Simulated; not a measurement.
# NdHg3, PBE: a self-consistent calculation at fixed positions

Program: an electronic-structure code (development build), plane waves with its own PAW datasets. The cell is a known structure type with other elements put in, then strained and with its atoms displaced. It was generated, and needn't be a real material.

## Input

Lengths are in Å, energies in eV and positions fractional. Keys for the starting density, mixing and convergence are left out.

```yaml
crystal:
  lattice:
    - [4.794729, -0.042227, 0.036267]
    - [-0.042227, 4.743155, -0.007175]
    - [0.036267, -0.007175, 4.847642]
  atoms:
    - { symbol: Nd, position: [0.019263, 0.994987, 0.040621] }
    - { symbol: Hg, position: [0.029491, 0.519446, 0.470648] }
    - { symbol: Hg, position: [0.540292, 0.088652, 0.525554] }
    - { symbol: Hg, position: [0.505409, 0.514806, 0.027636] }
kpoints:
  mp_grid: { grid: [4, 4, 4], shift: [0.5, 0.5, 0.5] }
magnetization:
  spin_polarized: false
scf:
  occupations: { method: fermi_dirac }
  lower_state_search: "off"
hamiltonian:
  pseudopotentials: { kind: paw }
  xc: pbe
basis:
  ecutwfc: 420
```

## Result

- Free energy: -48770.8704 eV per cell, -12192.7176 eV per atom (its zero depends on the PAW datasets)
- Energy extrapolated to zero smearing: -48770.4866 eV per cell
- Valence electrons: 74
- k-points at the start of the run: 32
- Spin: not polarised

Electrons near each atom are the smooth valence density's integral over a sphere (radii in Å: Nd 1.40, Hg 1.40). The spheres may overlap, only waves up to 11 Å⁻¹ are summed, and the values aren't ionic charges.

| Atom | Electrons |
|---|---|
| Nd 1 | 11.45 |
| Hg 2 | 18.58 |
| Hg 3 | 18.55 |
| Hg 4 | 18.56 |

Long-wave Fourier components of the smooth valence density, as its integral over the cell times exp(-iG·r), in electrons:

| h k l | d, Å | Re | Im |
|---|---|---|---|
| 0 0 1 | 4.847 | -6.59 | -5.78 |
| 1 0 0 | 4.794 | -6.32 | 0.45 |
| 0 1 0 | 4.743 | -8.77 | -4.77 |
| 1 0 1 | 3.434 | -7.67 | -5.54 |
| 1 -1 0 | 3.402 | -5.71 | -3.56 |
| 0 1 -1 | 3.395 | -6.11 | 2.17 |
| 0 1 1 | 3.385 | -2.60 | 11.8 |
| 1 0 -1 | 3.383 | -5.30 | 2.81 |
| 1 1 0 | 3.342 | -1.50 | 11.6 |
| 1 -1 1 | 2.801 | 40.4 | -0.59 |
| 1 -1 -1 | 2.768 | 38.8 | 5.62 |
| 1 1 1 | 2.762 | 34.6 | -16.4 |
| 1 1 -1 | 2.741 | 36.5 | -10.9 |
| 0 0 2 | 2.424 | 32.7 | -5.34 |

This state isn't known to be the ground state.
